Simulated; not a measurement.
# Y2Sn2O7, a composed functional: a self-consistent calculation at fixed positions

Program: an electronic-structure code (development build), plane waves with its own PAW datasets. The cell is a known structure type with other elements put in, at an estimated volume. It was generated, and needn't be a real material.

## Input

Lengths are in Å, energies in eV and positions fractional. Keys for the starting density, mixing and convergence are left out.

```yaml
crystal:
  lattice:
    - [3.611729, 4.711112, 0.0]
    - [3.611729, -4.711112, 0.0]
    - [1.008399, 0.0, -4.856546]
  atoms:
    - { symbol: "Y", position: [0.30621, 0.69379, 0.0] }
    - { symbol: "Y", position: [0.69379, 0.30621, 0.0] }
    - { symbol: Sn, position: [0.21759, 0.21759, 0.5868] }
    - { symbol: Sn, position: [0.78241, 0.78241, 0.4132] }
    - { symbol: O, position: [0.0, 0.0, 0.5] }
    - { symbol: O, position: [0.3794, 0.3794, 0.2847] }
    - { symbol: O, position: [0.6206, 0.6206, 0.7153] }
    - { symbol: O, position: [0.38491, 0.08649, 0.7774] }
    - { symbol: O, position: [0.91351, 0.61509, 0.2226] }
    - { symbol: O, position: [0.61509, 0.91351, 0.2226] }
    - { symbol: O, position: [0.08649, 0.38491, 0.7774] }
kpoints:
  mp_grid: { grid: [3, 3, 4], shift: [0.5, 0.5, 0.5] }
magnetization:
  spin_polarized: false
scf:
  occupations: { method: fermi_dirac }
  lower_state_search: "off"
hamiltonian:
  pseudopotentials: { kind: paw }
  xc:
    exchange: { pbe: { weight: 1.0, kappa: 0.991, mu: 0.2571 } }
    correlation: pbe
basis:
  ecutwfc: 420
```

## Result

- Free energy: -23865.3490 eV per cell, -2169.5772 eV per atom (its zero depends on the PAW datasets)
- Energy extrapolated to zero smearing: -23865.3490 eV per cell
- Valence electrons: 92
- k-points at the start of the run: 12
- Spin: not polarised

Electrons near each atom are the smooth valence density's integral over a sphere (radii in Å: Y 1.40, Sn 1.40, O 0.95). The spheres may overlap, only waves up to 11 Å⁻¹ are summed, and the values aren't ionic charges.

| Atom | Electrons |
|---|---|
| Y 1 | 8.77 |
| Y 2 | 8.77 |
| Sn 3 | 15.22 |
| Sn 4 | 15.22 |
| O 5 | 6.16 |
| O 6 | 5.94 |
| O 7 | 5.94 |
| O 8 | 5.91 |
| O 9 | 5.91 |
| O 10 | 5.91 |
| O 11 | 5.91 |

Long-wave Fourier components of the smooth valence density, as the integral over the cell of the density times exp(-iG·r), in electrons:

| h k l | d, Å | Re | Im |
|---|---|---|---|
| 0 1 0 | 5.656 | -2.59 | 0.00 |
| 1 0 0 | 5.656 | -2.59 | 0.00 |
| 0 0 1 | 4.856 | -7.03 | 0.00 |
| 1 -1 0 | 4.711 | 19.7 | 0.00 |
| 0 1 1 | 4.022 | 3.58 | 0.00 |
| 1 0 1 | 4.022 | 3.58 | 0.00 |
| 1 1 0 | 3.536 | -18.8 | 0.00 |
| 0 1 -1 | 3.420 | -24.4 | 0.00 |
| 1 0 -1 | 3.420 | -24.4 | 0.00 |
| 1 -1 1 | 3.381 | -32.2 | 0.00 |
| 1 -1 -1 | 3.381 | -32.2 | 0.00 |
| 1 1 1 | 3.183 | 32.4 | 0.00 |
| 1 -2 0 | 2.870 | 8.34 | 0.00 |
| 2 -1 0 | 2.870 | 8.34 | 0.00 |

This state isn't known to be the ground state.
